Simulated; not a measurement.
# F6In, HSE06: a self-consistent calculation at fixed positions

Program: an electronic-structure code (development build), plane waves with its own PAW datasets. The cell is a crystal's, with a point defect. It was generated, and needn't be a real material.

## Input

Lengths are in Å, energies in eV and positions fractional. Keys for the starting density, mixing and convergence are left out.

```yaml
crystal:
  lattice:
    - [5.302831, 0.004113, 0.000419]
    - [-2.647854, 4.689028, 0.040522]
    - [-2.649858, 1.603119, 4.678028]
  atoms:
    - { symbol: F, position: [0.435396, 0.985908, 0.245385] }
    - { symbol: F, position: [0.039152, 0.176726, 0.26557] }
    - { symbol: F, position: [0.818632, 0.574866, 0.286304] }
    - { symbol: F, position: [0.574357, 0.036312, 0.737319] }
    - { symbol: F, position: [0.99042, 0.82057, 0.751238] }
    - { symbol: F, position: [0.188584, 0.427, 0.735604] }
    - { symbol: In, position: [0.013314, 0.993615, 0.99129] }
kpoints:
  mp_grid: { grid: [3, 3, 2], shift: [0, 0, 0] }
magnetization:
  spin_polarized: false
scf:
  occupations: { method: fermi_dirac, width: 0.1401 }
hamiltonian:
  pseudopotentials: { kind: paw }
  xc: hse06
total_charge: 2
basis:
  ecutwfc: 420
```

## Result

The hybrid ran on the mesh above. Its free energy and density were then corrected to a 4×4×4 mesh, by adding the change that a PBE run showed between the two meshes.

- Free energy: -10428.8426 eV per cell, -1489.8347 eV per atom (its zero depends on the PAW datasets)
- Valence electrons: 53
- k-points at the start of the run: 10
- Spin: not polarised

Electrons near each atom are the smooth valence density's integral over a sphere (radii in Å: F 0.96, In 1.40). The spheres may overlap, only waves up to 11 Å⁻¹ are summed, and the values aren't ionic charges.

| Atom | Electrons |
|---|---|
| F 1 | 6.35 |
| F 2 | 6.28 |
| F 3 | 6.27 |
| F 4 | 6.29 |
| F 5 | 6.41 |
| F 6 | 6.30 |
| In 7 | 11.59 |

Long-wave Fourier components of the smooth valence density, as its integral over the cell times exp(-iG·r), in electrons:

| h k l | d, Å | Re | Im |
|---|---|---|---|
| 0 0 1 | 4.664 | 6.68 | 0.71 |
| 0 1 0 | 4.424 | 15.8 | -0.32 |
| 1 0 0 | 4.398 | 15.1 | -1.69 |
| 1 -1 -1 | 4.393 | 14.3 | -0.66 |
| 0 1 1 | 3.928 | 6.45 | 0.75 |
| 1 0 -1 | 3.839 | 3.94 | -2.30 |
| 1 -1 0 | 3.836 | 4.77 | -2.25 |
| 1 0 1 | 2.801 | 9.71 | -0.71 |
| 1 -1 -2 | 2.799 | 7.96 | -2.75 |
| 0 1 -1 | 2.781 | 11.2 | 0.53 |
| 1 1 0 | 2.695 | -5.73 | 0.49 |
| 1 -2 -1 | 2.692 | -7.68 | -1.33 |
| 2 -1 -1 | 2.651 | -5.37 | -0.42 |
| 0 1 2 | 2.422 | 0.00 | -0.12 |

This state isn't known to be the ground state.
